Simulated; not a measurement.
# ZrTi2O6, r2SCAN: a self-consistent calculation at fixed positions

Program: an electronic-structure code (development build), plane waves with its own PAW datasets. The cell is a known structure type with other elements put in, at an estimated volume. It was generated, and needn't be a real material.

## Input

Lengths are in Å, energies in eV and positions fractional. Keys for the starting density, mixing and convergence are left out.

```yaml
crystal:
  lattice:
    - [0.0, 3.733926, 0.0]
    - [4.859591, -1.866963, 0.0]
    - [-1.5385, 1.866963, -6.002016]
  atoms:
    - { symbol: Zr, position: [0.0, 0.0, 0.0] }
    - { symbol: Ti, position: [0.82356, 0.25605, 0.60893] }
    - { symbol: Ti, position: [0.17644, 0.74395, 0.39107] }
    - { symbol: O, position: [0.97718, 0.64608, 0.69172] }
    - { symbol: O, position: [0.02282, 0.35392, 0.30828] }
    - { symbol: O, position: [0.65272, 0.20014, 0.8947] }
    - { symbol: O, position: [0.34728, 0.79986, 0.1053] }
    - { symbol: O, position: [0.28053, 0.15575, 0.59469] }
    - { symbol: O, position: [0.71947, 0.84425, 0.40531] }
kpoints:
  mp_grid: { grid: [5, 4, 3], shift: [0.5, 0.5, 0.5] }
magnetization:
  spin_polarized: false
scf:
  occupations: { method: fermi_dirac }
  lower_state_search: "off"
hamiltonian:
  pseudopotentials: { kind: paw }
  xc: r2scan
basis:
  ecutwfc: 500
```

## Result

- Free energy: -12629.8571 eV per cell, -1403.3175 eV per atom (its zero depends on the PAW datasets)
- Energy extrapolated to zero smearing: -12629.8571 eV per cell
- Valence electrons: 72
- k-points at the start of the run: 30
- Spin: not polarised

Electrons near each atom are the smooth valence density's integral over a sphere (radii in Å: Zr 1.40, Ti 1.40, O 0.95). The spheres may overlap, only waves up to 11 Å⁻¹ are summed, and the values aren't ionic charges.

| Atom | Electrons |
|---|---|
| Zr 1 | 9.65 |
| Ti 2 | 12.19 |
| Ti 3 | 12.19 |
| O 4 | 5.79 |
| O 5 | 5.79 |
| O 6 | 5.75 |
| O 7 | 5.75 |
| O 8 | 5.82 |
| O 9 | 5.82 |

Long-wave Fourier components of the smooth valence density, as the integral over the cell of the density times exp(-iG·r), in electrons:

| h k l | d, Å | Re | Im |
|---|---|---|---|
| 0 0 1 | 6.002 | -10.7 | 0.00 |
| 0 1 0 | 4.707 | 10.4 | 0.00 |
| 0 1 -1 | 4.252 | -6.10 | 0.00 |
| 1 0 0 | 3.419 | 15.6 | 0.00 |
| 1 -1 1 | 3.419 | 15.6 | 0.00 |
| 0 1 1 | 3.325 | 19.4 | 0.00 |
| 1 0 1 | 3.256 | -14.6 | 0.00 |
| 1 -1 0 | 3.256 | -14.6 | 0.00 |
| 0 0 2 | 3.001 | 7.39 | 0.00 |
| 0 1 -2 | 2.875 | 19.3 | 0.00 |
| 1 0 -1 | 2.749 | 3.30 | 0.00 |
| 1 -1 2 | 2.749 | 3.30 | 0.00 |
| 1 0 2 | 2.511 | -3.82 | 0.00 |
| 1 -1 -1 | 2.511 | -3.82 | 0.00 |

This state isn't known to be the ground state.
